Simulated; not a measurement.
# YbGe2Al2, r2SCAN: a self-consistent calculation at fixed positions

Program: an electronic-structure code (development build), plane waves with its own PAW datasets. The cell is a slab in vacuum. It was generated, and needn't be a real material.

## Input

Lengths are in Å, energies in eV and positions fractional. Keys for the starting density, mixing and convergence are left out.

```yaml
crystal:
  lattice:
    - [4.364913, 0.0, 0.0]
    - [-0.049437, -6.763498, 0.0]
    - [0.0, 0.0, 13.061293]
  atoms:
    - { symbol: Yb, position: [0.252637, 0.019093, 0.138041] }
    - { symbol: Ge, position: [0.729522, 0.255524, 0.233002] }
    - { symbol: Ge, position: [0.771597, 0.747447, 0.041228] }
    - { symbol: Al, position: [0.76026, 0.618738, 0.24554] }
    - { symbol: Al, position: [0.752938, 0.373594, 0.047263] }
kpoints:
  mp_grid: { grid: [4, 3, 1], shift: [0.0, 0.5, 0.0] }
magnetization:
  spin_polarized: true
scf:
  occupations: { method: gaussian, width: 0.0185 }
hamiltonian:
  pseudopotentials: { kind: paw }
  xc: r2scan
basis:
  ecutwfc: 500
```

## Result

- Free energy: -23488.9342 eV per cell, -4697.7868 eV per atom (its zero depends on the PAW datasets)
- Energy extrapolated to zero smearing: -23488.9342 eV per cell
- Valence electrons: 58
- k-points at the start of the run: 7
- Spin: collinear
- Total spin moment of the cell: about 1.3 μB

Electrons near each atom are the smooth valence density's integral over a sphere (radii in Å: Yb 1.40, Ge 1.40, Al 1.40). The spheres may overlap, only waves up to 11 Å⁻¹ are summed, and the values aren't ionic charges. The spin moments are the program's own, from other spheres that don't overlap.

| Atom | Electrons | Spin moment, μB |
|---|---|---|
| Yb 1 | 21.93 | 0.23 |
| Ge 2 | 12.90 | 0.09 |
| Ge 3 | 12.73 | 0.11 |
| Al 4 | 1.76 | 0.08 |
| Al 5 | 1.85 | 0.07 |

Long-wave Fourier components of the smooth valence density, as its integral over the cell times exp(-iG·r), in electrons:

| h k l | d, Å | Re | Im |
|---|---|---|---|
| 0 0 1 | 13.061 | 32.4 | -38.4 |
| 0 1 0 | 6.763 | 17.9 | -2.71 |
| 0 0 2 | 6.531 | -5.30 | -31.7 |
| 0 1 1 | 6.006 | 1.61 | -5.80 |
| 0 1 -1 | 6.006 | 22.5 | 21.7 |
| 0 1 2 | 4.698 | -2.30 | 1.84 |
| 0 1 -2 | 4.698 | -3.23 | 39.1 |
| 1 0 0 | 4.365 | -0.14 | 6.17 |
| 0 0 3 | 4.354 | -11.7 | -6.98 |
| 1 0 1 | 4.140 | 2.27 | 2.13 |
| 1 0 -1 | 4.140 | 0.01 | -0.29 |
| 1 -1 0 | 3.680 | 1.76 | -22.7 |
| 0 1 3 | 3.661 | -0.17 | 2.89 |
| 0 1 -3 | 3.661 | -31.3 | 22.2 |

This state isn't known to be the ground state.
